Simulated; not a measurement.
# Rb2F2Cl2, a composed functional: a self-consistent calculation at fixed positions

Program: an electronic-structure code (development build), plane waves with its own PAW datasets. The cell is a known structure type with other elements put in, then strained and with its atoms displaced. It was generated, and needn't be a real material.

## Input

Lengths are in Å, energies in eV and positions fractional. Keys for the starting density, mixing and convergence are left out.

```yaml
crystal:
  lattice:
    - [4.514496, 0.048928, 0.115414]
    - [0.048928, 4.522979, 0.001374]
    - [0.189773, 0.002258, 7.74328]
  atoms:
    - { symbol: Rb, position: [0.267473, 0.226811, 0.210109] }
    - { symbol: Rb, position: [0.749089, 0.749606, 0.795744] }
    - { symbol: F, position: [0.736978, 0.237795, 0.99856] }
    - { symbol: F, position: [0.248803, 0.754037, 0.994894] }
    - { symbol: Cl, position: [0.251617, 0.258411, 0.639211] }
    - { symbol: Cl, position: [0.733934, 0.7571, 0.35552] }
kpoints:
  mp_grid: { grid: [4, 4, 3], shift: [0.0, 0.5, 0.5] }
magnetization:
  spin_polarized: false
scf:
  occupations: { method: fermi_dirac, width: 0.018 }
  lower_state_search: "off"
hamiltonian:
  pseudopotentials: { kind: paw }
  xc:
    exchange: { pbe: { weight: 1.0, kappa: 0.913, mu: 0.1345 } }
    correlation: lyp
basis:
  ecutwfc: 420
```

## Result

- Free energy: -10163.5862 eV per cell, -1693.9310 eV per atom (its zero depends on the PAW datasets)
- Energy extrapolated to zero smearing: -10163.5720 eV per cell
- Valence electrons: 46
- k-points at the start of the run: 24
- Spin: not polarised

Electrons near each atom are the smooth valence density's integral over a sphere (radii in Å: Rb 1.40, F 0.96, Cl 1.28). The spheres may overlap, only waves up to 11 Å⁻¹ are summed, and the values aren't ionic charges.

| Atom | Electrons |
|---|---|
| Rb 1 | 7.46 |
| Rb 2 | 7.46 |
| F 3 | 6.53 |
| F 4 | 6.53 |
| Cl 5 | 5.95 |
| Cl 6 | 5.96 |

Long-wave Fourier components of the smooth valence density, as its integral over the cell times exp(-iG·r), in electrons:

| h k l | d, Å | Re | Im |
|---|---|---|---|
| 0 0 1 | 7.736 | 9.90 | 0.08 |
| 0 1 0 | 4.522 | 1.48 | 0.09 |
| 1 0 0 | 4.510 | -1.74 | -0.01 |
| 1 0 1 | 3.984 | -3.63 | 1.22 |
| 0 1 -1 | 3.904 | 4.36 | 1.47 |
| 0 1 1 | 3.904 | -2.67 | -0.79 |
| 0 0 2 | 3.868 | 0.96 | 0.79 |
| 1 0 -1 | 3.814 | 2.91 | -0.55 |
| 1 1 0 | 3.228 | -5.41 | 0.62 |
| 1 -1 0 | 3.159 | 4.86 | -0.63 |
| 1 1 1 | 3.018 | 12.6 | 1.04 |
| 1 0 2 | 3.011 | -10.6 | -0.20 |
| 1 -1 1 | 2.961 | -13.7 | -1.03 |
| 1 1 -1 | 2.942 | 13.2 | 0.36 |

This state isn't known to be the ground state.
